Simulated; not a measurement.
# Ba4Ag4Zn2, PBE: a self-consistent calculation at fixed positions

Program: an electronic-structure code (development build), plane waves with its own PAW datasets. The cell is a known structure type with other elements put in, at an estimated volume. It was generated, and needn't be a real material.

## Input

Lengths are in Å, energies in eV and positions fractional. Keys for the starting density, mixing and convergence are left out.

```yaml
crystal:
  lattice:
    - [0.0, 0.0, 6.73397]
    - [6.803789, -3.457702, 3.366985]
    - [6.803789, 3.457702, -3.366985]
  atoms:
    - { symbol: Ba, position: [0.29327, 0.07086, 0.6574] }
    - { symbol: Ba, position: [0.70673, 0.92914, 0.3426] }
    - { symbol: Ba, position: [0.20673, 0.6574, 0.07086] }
    - { symbol: Ba, position: [0.79327, 0.3426, 0.92914] }
    - { symbol: Ag, position: [0.28871, 0.82502, 0.40244] }
    - { symbol: Ag, position: [0.71129, 0.17498, 0.59756] }
    - { symbol: Ag, position: [0.21129, 0.40244, 0.82502] }
    - { symbol: Ag, position: [0.78871, 0.59756, 0.17498] }
    - { symbol: Zn, position: [0.25, 0.5, 0.5] }
    - { symbol: Zn, position: [0.75, 0.5, 0.5] }
kpoints:
  mp_grid: { grid: [4, 3, 3], shift: [0.0, 0.0, 0.0] }
magnetization:
  spin_polarized: false
scf:
  occupations: { method: fermi_dirac }
  lower_state_search: "off"
hamiltonian:
  pseudopotentials: { kind: paw }
  xc: pbe
basis:
  ecutwfc: 420
```

## Result

- Free energy: -60800.3700 eV per cell, -6080.0370 eV per atom (its zero depends on the PAW datasets)
- Energy extrapolated to zero smearing: -60800.2659 eV per cell
- Valence electrons: 140
- k-points at the start of the run: 14
- Spin: not polarised

Electrons near each atom are the smooth valence density's integral over a sphere (radii in Å: Ba 1.40, Ag 1.40, Zn 1.40). The spheres may overlap, only waves up to 11 Å⁻¹ are summed, and the values aren't ionic charges.

| Atom | Electrons |
|---|---|
| Ba 1 | 7.38 |
| Ba 2 | 7.38 |
| Ba 3 | 7.38 |
| Ba 4 | 7.38 |
| Ag 5 | 18.08 |
| Ag 6 | 18.08 |
| Ag 7 | 18.08 |
| Ag 8 | 18.08 |
| Zn 9 | 11.26 |
| Zn 10 | 11.26 |

Long-wave Fourier components of the smooth valence density, as its integral over the cell times exp(-iG·r), in electrons:

| h k l | d, Å | Re | Im |
|---|---|---|---|
| 0 1 1 | 6.804 | 27.8 | 0.00 |
| 0 0 1 | 6.165 | -29.1 | 0.00 |
| 0 1 0 | 6.165 | -29.1 | 0.00 |
| 1 1 1 | 3.936 | -37.7 | 0.00 |
| 1 -1 -1 | 3.936 | 37.7 | 0.00 |
| 1 0 -2 | 3.936 | -37.7 | 0.00 |
| 1 2 0 | 3.936 | 37.7 | 0.00 |
| 0 1 2 | 3.793 | -15.6 | 0.00 |
| 0 2 1 | 3.793 | -15.6 | 0.00 |
| 0 1 -1 | 3.458 | -45.7 | 0.00 |
| 0 2 2 | 3.402 | -50.9 | 0.00 |
| 2 1 -1 | 3.367 | 53.1 | 0.00 |
| 0 0 2 | 3.083 | 12.3 | 0.00 |
| 0 2 0 | 3.083 | 12.3 | 0.00 |

This state isn't known to be the ground state.
